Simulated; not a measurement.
# Re2Ga2Si2, BLYP with spin-orbit coupling: a self-consistent calculation at fixed positions

Program: an electronic-structure code (development build), plane waves with its own PAW datasets. The cell matches entry 4345680 of the Crystallography Open Database, at 0.980 times its volume per atom.

## Input

Lengths are in Å, energies in eV and positions fractional. Keys for the starting density, mixing and convergence are left out.

```yaml
crystal:
  lattice:
    - [3.172441, 0.0, 0.0]
    - [0.0, 3.172441, 0.0]
    - [0.0, 0.0, 7.999135]
  atoms:
    - { symbol: Re, position: [0.75, 0.75, 0.73063], spin: 2, spin_axis: [0.0, 0.0, 1.0] }
    - { symbol: Re, position: [0.25, 0.25, 0.26937], spin: 2, spin_axis: [0.0, 0.0, 1.0] }
    - { symbol: Ga, position: [0.25, 0.25, 0.9146] }
    - { symbol: Ga, position: [0.75, 0.75, 0.0854] }
    - { symbol: Si, position: [0.75, 0.75, 0.4152] }
    - { symbol: Si, position: [0.25, 0.25, 0.5848] }
kpoints:
  mp_grid: { grid: [6, 6, 3], shift: [0.5, 0.5, 0.0] }
magnetization:
  noncollinear: true
  spin_orbit: true
scf:
  occupations: { method: fermi_dirac }
hamiltonian:
  pseudopotentials: { kind: paw_fr }
  xc: blyp
basis:
  ecutwfc: 420
```

## Result

- Free energy: -30704.0422 eV per cell, -5117.3404 eV per atom (its zero depends on the PAW datasets)
- Energy extrapolated to zero smearing: -30704.0402 eV per cell
- Valence electrons: 64
- k-points at the start of the run: 12
- Spin: spinor wavefunctions, with every site's spin moment under 0.01 μB

Electrons near each atom are the smooth valence density's integral over a sphere (radii in Å: Re 1.40, Ga 1.40, Si 1.40). The spheres may overlap, only waves up to 11 Å⁻¹ are summed, and the values aren't ionic charges.

| Atom | Electrons |
|---|---|
| Re 1 | 14.01 |
| Re 2 | 14.01 |
| Ga 3 | 12.55 |
| Ga 4 | 12.55 |
| Si 5 | 4.06 |
| Si 6 | 4.06 |

Long-wave Fourier components of the smooth valence density, as its integral over the cell times exp(-iG·r), in electrons:

| h k l | d, Å | Re | Im |
|---|---|---|---|
| 0 0 1 | 7.999 | 11.9 | 0.00 |
| 0 0 2 | 4.000 | -8.66 | 0.00 |
| 0 1 1 | 2.949 | -5.89 | 0.00 |
| 0 1 -1 | 2.949 | 5.89 | 0.00 |
| 1 0 1 | 2.949 | -5.89 | 0.00 |
| 1 0 -1 | 2.949 | 5.89 | 0.00 |
| 0 0 3 | 2.666 | 4.64 | 0.00 |
| 0 1 2 | 2.486 | 16.5 | 0.00 |
| 0 1 -2 | 2.486 | -16.5 | 0.00 |
| 1 0 2 | 2.486 | 16.5 | 0.00 |
| 1 0 -2 | 2.486 | -16.5 | 0.00 |
| 1 1 0 | 2.243 | -26.9 | 0.00 |
| 1 -1 0 | 2.243 | 26.9 | 0.00 |
| 1 1 1 | 2.160 | -11.0 | 0.00 |

This state isn't known to be the ground state.
